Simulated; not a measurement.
# La2ZrTeO6, r2SCAN with spin-orbit coupling: a self-consistent calculation at fixed positions

Program: an electronic-structure code (development build), plane waves with its own PAW datasets. The cell is a known structure type with other elements put in, then strained and with its atoms displaced. It was generated, and needn't be a real material.

## Input

Lengths are in Å, energies in eV and positions fractional. Keys for the starting density, mixing and convergence are left out.

```yaml
crystal:
  lattice:
    - [2.964104, 5.071643, 0.115338]
    - [-2.913999, 5.042714, 0.058997]
    - [-2.880418, 1.761088, 5.034306]
  atoms:
    - { symbol: La, position: [0.276542, 0.437498, 0.846502] }
    - { symbol: La, position: [0.779025, 0.448591, 0.29816] }
    - { symbol: Zr, position: [0.99315, 0.015459, 0.99668] }
    - { symbol: Te, position: [0.467094, 0.040654, 0.453134] }
    - { symbol: O, position: [0.108921, 0.143184, 0.212353] }
    - { symbol: O, position: [0.724588, 0.916686, 0.216101] }
    - { symbol: O, position: [0.37406, 0.507766, 0.199512] }
    - { symbol: O, position: [0.219375, 0.165424, 0.71721] }
    - { symbol: O, position: [0.602745, 0.516684, 0.730495] }
    - { symbol: O, position: [0.87016, 0.919078, 0.713592] }
kpoints:
  mp_grid: { grid: [4, 4, 4], shift: [0.5, 0.0, 0.5] }
magnetization:
  noncollinear: true
  spin_orbit: true
scf:
  occupations: { method: fermi_dirac }
hamiltonian:
  pseudopotentials: { kind: paw_fr }
  xc: r2scan
basis:
  ecutwfc: 500
```

## Result

- Free energy: -27095.0102 eV per cell, -2709.5010 eV per atom (its zero depends on the PAW datasets)
- Energy extrapolated to zero smearing: -27094.9475 eV per cell
- Valence electrons: 86
- k-points at the start of the run: 32
- Spin: spinor wavefunctions, with every site's spin moment under 0.01 μB

Electrons near each atom are the smooth valence density's integral over a sphere (radii in Å: La 1.40, Zr 1.40, Te 1.40, O 0.95). The spheres may overlap, only waves up to 11 Å⁻¹ are summed, and the values aren't ionic charges.

| Atom | Electrons |
|---|---|
| La 1 | 8.46 |
| La 2 | 8.36 |
| Zr 3 | 10.14 |
| Te 4 | 14.15 |
| O 5 | 5.83 |
| O 6 | 5.75 |
| O 7 | 5.76 |
| O 8 | 5.72 |
| O 9 | 5.70 |
| O 10 | 5.67 |

Long-wave Fourier components of the smooth valence density, as its integral over the cell times exp(-iG·r), in electrons:

| h k l | d, Å | Re | Im |
|---|---|---|---|
| 0 0 1 | 5.030 | -0.14 | -4.01 |
| 1 0 0 | 4.884 | -3.51 | -2.25 |
| 0 1 1 | 4.799 | -6.23 | -1.83 |
| 1 1 0 | 4.743 | -2.69 | 0.53 |
| 1 1 1 | 4.269 | 12.0 | 7.64 |
| 0 1 0 | 4.201 | 12.1 | -10.8 |
| 1 0 -1 | 4.160 | 10.3 | -6.06 |
| 1 0 1 | 3.085 | 17.3 | -0.42 |
| 0 1 2 | 3.026 | 16.7 | -1.26 |
| 1 1 -1 | 2.974 | 17.7 | 1.08 |
| 1 -1 -1 | 2.938 | 11.8 | 0.60 |
| 2 1 0 | 2.935 | 9.77 | 1.13 |
| 1 2 1 | 2.912 | 8.35 | -0.44 |
| 1 1 2 | 2.632 | -3.16 | -3.63 |

This state isn't known to be the ground state.
